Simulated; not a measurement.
# Pd4Rb2, a composed functional: a self-consistent calculation at fixed positions

Program: an electronic-structure code (development build), plane waves with its own PAW datasets. The cell is a known structure type with other elements put in, at an estimated volume. It was generated, and needn't be a real material.

## Input

Lengths are in Å, energies in eV and positions fractional. Keys for the starting density, mixing and convergence are left out.

```yaml
crystal:
  lattice:
    - [-2.45789369, 3.99717598, 4.19051543]
    - [4.91578737, 0.0, 0.0]
    - [2.45789369, 3.99717598, -4.19051543]
  atoms:
    - { symbol: Pd, position: [0.88, 0.33, 0.22] }
    - { symbol: Pd, position: [0.28, 0.33, 0.62] }
    - { symbol: Pd, position: [0.12, 0.67, 0.78] }
    - { symbol: Pd, position: [0.72, 0.67, 0.38] }
    - { symbol: Rb, position: [0.31, 0.06, 0.19] }
    - { symbol: Rb, position: [0.69, 0.94, 0.81] }
kpoints:
  mp_grid: { grid: [3, 4, 3], shift: [0.0, 0.0, 0.0] }
magnetization:
  spin_polarized: false
scf:
  occupations: { method: fermi_dirac, width: 0.049 }
  lower_state_search: "off"
hamiltonian:
  pseudopotentials: { kind: paw }
  xc: { exchange: slater, correlation: pbe }
basis:
  ecutwfc: 420
```

## Result

- Free energy: -33422.5659 eV per cell, -5570.4276 eV per atom (its zero depends on the PAW datasets)
- Energy extrapolated to zero smearing: -33422.5341 eV per cell
- Valence electrons: 90
- k-points at the start of the run: 14
- Spin: not polarised

Electrons near each atom are the smooth valence density's integral over a sphere (radii in Å: Pd 1.40, Rb 1.40). The spheres may overlap, only waves up to 11 Å⁻¹ are summed, and the values aren't ionic charges.

| Atom | Electrons |
|---|---|
| Pd 1 | 16.97 |
| Pd 2 | 16.97 |
| Pd 3 | 16.97 |
| Pd 4 | 16.97 |
| Rb 5 | 7.45 |
| Rb 6 | 7.45 |

Long-wave Fourier components of the smooth valence density, as its integral over the cell times exp(-iG·r), in electrons:

| h k l | d, Å | Re | Im |
|---|---|---|---|
| 0 0 1 | 5.785 | -12.1 | 0.00 |
| 1 0 0 | 5.785 | 12.1 | 0.00 |
| 1 -1 -1 | 4.240 | -16.7 | 0.00 |
| 0 1 0 | 4.240 | -16.8 | 0.00 |
| 1 0 -1 | 4.191 | -22.1 | 0.00 |
| 1 0 1 | 3.997 | 33.9 | 0.00 |
| 1 -1 -2 | 2.962 | 17.6 | 0.00 |
| 2 -1 -1 | 2.962 | -17.6 | 0.00 |
| 0 1 -1 | 2.962 | 17.6 | 0.00 |
| 1 1 0 | 2.962 | -17.6 | 0.00 |
| 0 1 2 | 2.909 | -25.0 | 0.00 |
| 1 1 1 | 2.909 | -25.0 | 0.00 |
| 1 -1 1 | 2.909 | -25.0 | 0.00 |
| 2 -1 0 | 2.909 | -25.0 | 0.00 |

This state isn't known to be the ground state.
